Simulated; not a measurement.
# LuLiSn2In2, r2SCAN: a self-consistent calculation at fixed positions

Program: an electronic-structure code (development build), plane waves with its own PAW datasets. The cell is a crystal's, with a point defect. It was generated, and needn't be a real material.

## Input

Lengths are in Å, energies in eV and positions fractional. Keys for the starting density, mixing and convergence are left out.

```yaml
crystal:
  lattice:
    - [-6.953707, 3.513606, 3.292388]
    - [3.500527, -0.101907, 3.441641]
    - [3.377327, 3.293262, 0.021292]
  atoms:
    - { symbol: Lu, position: [0.271553, 0.752351, 0.713158] }
    - { symbol: Li, position: [0.74717, 0.225291, 0.260111] }
    - { symbol: Sn, position: [0.985629, 0.9821, 0.053467] }
    - { symbol: Sn, position: [0.532527, 0.521157, 0.530521] }
    - { symbol: In, position: [0.080589, 0.279109, 0.438771] }
    - { symbol: In, position: [0.582501, 0.799243, 0.902313] }
kpoints:
  mp_grid: { grid: [3, 4, 5], shift: [0.5, 0.5, 0.0] }
magnetization:
  spin_polarized: false
scf:
  occupations: { method: gaussian, width: 0.2259 }
  lower_state_search: "off"
hamiltonian:
  pseudopotentials: { kind: paw }
  xc: r2scan
basis:
  ecutwfc: 500
```

## Result

- Free energy: -38248.4143 eV per cell, -6374.7357 eV per atom (its zero depends on the PAW datasets)
- Energy extrapolated to zero smearing: -38248.3673 eV per cell
- Valence electrons: 82
- k-points at the start of the run: 30
- Spin: not polarised

Electrons near each atom are the smooth valence density's integral over a sphere (radii in Å: Lu 1.40, Li 1.40, Sn 1.40, In 1.40). The spheres may overlap, only waves up to 11 Å⁻¹ are summed, and the values aren't ionic charges.

| Atom | Electrons |
|---|---|
| Lu 1 | 22.93 |
| Li 2 | 2.52 |
| Sn 3 | 12.29 |
| Sn 4 | 12.36 |
| In 5 | 11.67 |
| In 6 | 11.82 |

Long-wave Fourier components of the smooth valence density, as its integral over the cell times exp(-iG·r), in electrons:

| h k l | d, Å | Re | Im |
|---|---|---|---|
| 1 0 0 | 7.897 | -2.92 | -16.5 |
| 0 1 0 | 4.160 | 1.77 | 20.1 |
| 1 -1 -1 | 4.120 | 7.05 | 17.7 |
| 1 -1 0 | 4.048 | 3.45 | 19.8 |
| 0 0 1 | 4.031 | -6.15 | 17.7 |
| 2 0 0 | 3.948 | 7.71 | -12.7 |
| 0 1 1 | 3.890 | -6.61 | 7.99 |
| 1 0 -1 | 3.859 | -11.0 | 26.2 |
| 2 -1 -1 | 3.454 | 19.5 | -10.9 |
| 1 1 0 | 3.398 | 25.8 | -15.8 |
| 1 0 1 | 3.371 | 20.4 | -3.75 |
| 2 -1 0 | 3.221 | 5.29 | 17.7 |
| 2 0 -1 | 3.089 | 5.86 | 19.4 |
| 1 1 1 | 3.081 | 0.62 | 18.4 |

This state isn't known to be the ground state.
